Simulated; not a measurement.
# Al4Ga4, PBE: a self-consistent calculation at fixed positions

Program: an electronic-structure code (development build), plane waves with its own PAW datasets. The cell is a known structure type with other elements put in, at an estimated volume. It was generated, and needn't be a real material.

## Input

Lengths are in Å, energies in eV and positions fractional. Keys for the starting density, mixing and convergence are left out.

```yaml
crystal:
  lattice:
    - [7.262708, 0.0, 0.0]
    - [0.0, 3.514302, 0.0]
    - [0.0, 0.0, 5.240481]
  atoms:
    - { symbol: Al, position: [0.1791, 0.25, 0.3857] }
    - { symbol: Al, position: [0.3209, 0.75, 0.8857] }
    - { symbol: Al, position: [0.6791, 0.25, 0.1143] }
    - { symbol: Al, position: [0.8209, 0.75, 0.6143] }
    - { symbol: Ga, position: [0.5371, 0.25, 0.6269] }
    - { symbol: Ga, position: [0.9629, 0.75, 0.1269] }
    - { symbol: Ga, position: [0.0371, 0.25, 0.8731] }
    - { symbol: Ga, position: [0.4629, 0.75, 0.3731] }
kpoints:
  mp_grid: { grid: [3, 5, 4], shift: [0.5, 0.5, 0.0] }
magnetization:
  spin_polarized: false
scf:
  occupations: { method: fermi_dirac }
  lower_state_search: "off"
hamiltonian:
  pseudopotentials: { kind: paw }
  xc: pbe
basis:
  ecutwfc: 420
```

## Result

- Free energy: -17279.6320 eV per cell, -2159.9540 eV per atom (its zero depends on the PAW datasets)
- Energy extrapolated to zero smearing: -17279.5944 eV per cell
- Valence electrons: 64
- k-points at the start of the run: 18
- Spin: not polarised

Electrons near each atom are the smooth valence density's integral over a sphere (radii in Å: Al 1.40, Ga 1.40). The spheres may overlap, only waves up to 11 Å⁻¹ are summed, and the values aren't ionic charges.

| Atom | Electrons |
|---|---|
| Al 1 | 1.95 |
| Al 2 | 1.95 |
| Al 3 | 1.95 |
| Al 4 | 1.95 |
| Ga 5 | 12.49 |
| Ga 6 | 12.49 |
| Ga 7 | 12.49 |
| Ga 8 | 12.49 |

Long-wave Fourier components of the smooth valence density, as its integral over the cell times exp(-iG·r), in electrons:

| h k l | d, Å | Re | Im |
|---|---|---|---|
| 1 0 1 | 4.250 | 27.3 | 0.00 |
| 1 0 -1 | 4.250 | 27.3 | 0.00 |
| 2 0 0 | 3.631 | 33.4 | 0.00 |
| 2 0 1 | 2.985 | 10.8 | 0.00 |
| 2 0 -1 | 2.985 | -10.8 | 0.00 |
| 0 1 1 | 2.919 | 24.6 | 0.00 |
| 0 1 -1 | 2.919 | -24.6 | 0.00 |
| 1 1 1 | 2.708 | -4.86 | 0.00 |
| 1 1 -1 | 2.708 | -4.86 | 0.00 |
| 1 -1 1 | 2.708 | 4.86 | 0.00 |
| 1 -1 -1 | 2.708 | 4.86 | 0.00 |
| 0 0 2 | 2.620 | -0.68 | 0.00 |
| 2 1 0 | 2.525 | -15.0 | 0.00 |
| 2 -1 0 | 2.525 | 15.0 | 0.00 |

This state isn't known to be the ground state.
